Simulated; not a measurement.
# SiSrLi2Se4, r2SCAN: a self-consistent calculation at fixed positions

Program: an electronic-structure code (development build), plane waves with its own PAW datasets. The cell is a known structure type with other elements put in, then strained and with its atoms displaced. It was generated, and needn't be a real material.

## Input

Lengths are in Å, energies in eV and positions fractional. Keys for the starting density, mixing and convergence are left out.

```yaml
crystal:
  lattice:
    - [-3.264922, 3.270108, 3.760223]
    - [3.400952, -3.312471, 3.910251]
    - [3.213556, 3.261104, -3.795851]
  atoms:
    - { symbol: Si, position: [0.031945, 0.017289, 0.023718] }
    - { symbol: Sr, position: [0.485414, 0.506501, 0.001883] }
    - { symbol: Li, position: [0.24554, 0.748922, 0.47599] }
    - { symbol: Li, position: [0.729817, 0.246135, 0.484551] }
    - { symbol: Se, position: [0.031666, 0.036057, 0.413691] }
    - { symbol: Se, position: [0.98259, 0.390916, 0.993201] }
    - { symbol: Se, position: [0.634986, 0.613367, 0.602804] }
    - { symbol: Se, position: [0.406381, 0.970304, 0.003258] }
kpoints:
  mp_grid: { grid: [4, 4, 4], shift: [0.5, 0.0, 0.5] }
magnetization:
  spin_polarized: false
scf:
  occupations: { method: fermi_dirac }
  lower_state_search: "off"
hamiltonian:
  pseudopotentials: { kind: paw }
  xc: r2scan
basis:
  ecutwfc: 500
```

## Result

- Free energy: -26526.7200 eV per cell, -3315.8400 eV per atom (its zero depends on the PAW datasets)
- Energy extrapolated to zero smearing: -26526.7200 eV per cell
- Valence electrons: 84
- k-points at the start of the run: 32
- Spin: not polarised

Electrons near each atom are the smooth valence density's integral over a sphere (radii in Å: Si 1.40, Sr 1.40, Li 1.40, Se 1.40). The spheres may overlap, only waves up to 11 Å⁻¹ are summed, and the values aren't ionic charges.

| Atom | Electrons |
|---|---|
| Si 1 | 3.38 |
| Sr 2 | 8.09 |
| Li 3 | 3.00 |
| Li 4 | 3.20 |
| Se 5 | 15.24 |
| Se 6 | 15.18 |
| Se 7 | 15.18 |
| Se 8 | 15.22 |

Long-wave Fourier components of the smooth valence density, as its integral over the cell times exp(-iG·r), in electrons:

| h k l | d, Å | Re | Im |
|---|---|---|---|
| 0 1 0 | 5.095 | 1.10 | -0.23 |
| 0 1 -1 | 4.997 | 1.39 | 3.57 |
| 1 0 0 | 4.946 | 1.61 | 0.35 |
| 1 0 -1 | 4.922 | 1.42 | -1.31 |
| 1 -1 0 | 4.682 | 7.52 | 1.03 |
| 0 0 1 | 4.611 | 9.01 | 0.48 |
| 1 1 -1 | 3.833 | -29.3 | 3.01 |
| 1 -1 -1 | 3.305 | -30.1 | 2.59 |
| 1 -1 1 | 3.265 | -28.5 | 4.54 |
| 0 2 -1 | 3.014 | 8.37 | 31.2 |
| 1 1 0 | 2.972 | 3.82 | -30.5 |
| 1 1 -2 | 2.924 | 4.48 | -28.8 |
| 2 0 -1 | 2.920 | 11.8 | 30.8 |
| 1 -2 0 | 2.802 | -9.01 | -16.2 |

This state isn't known to be the ground state.
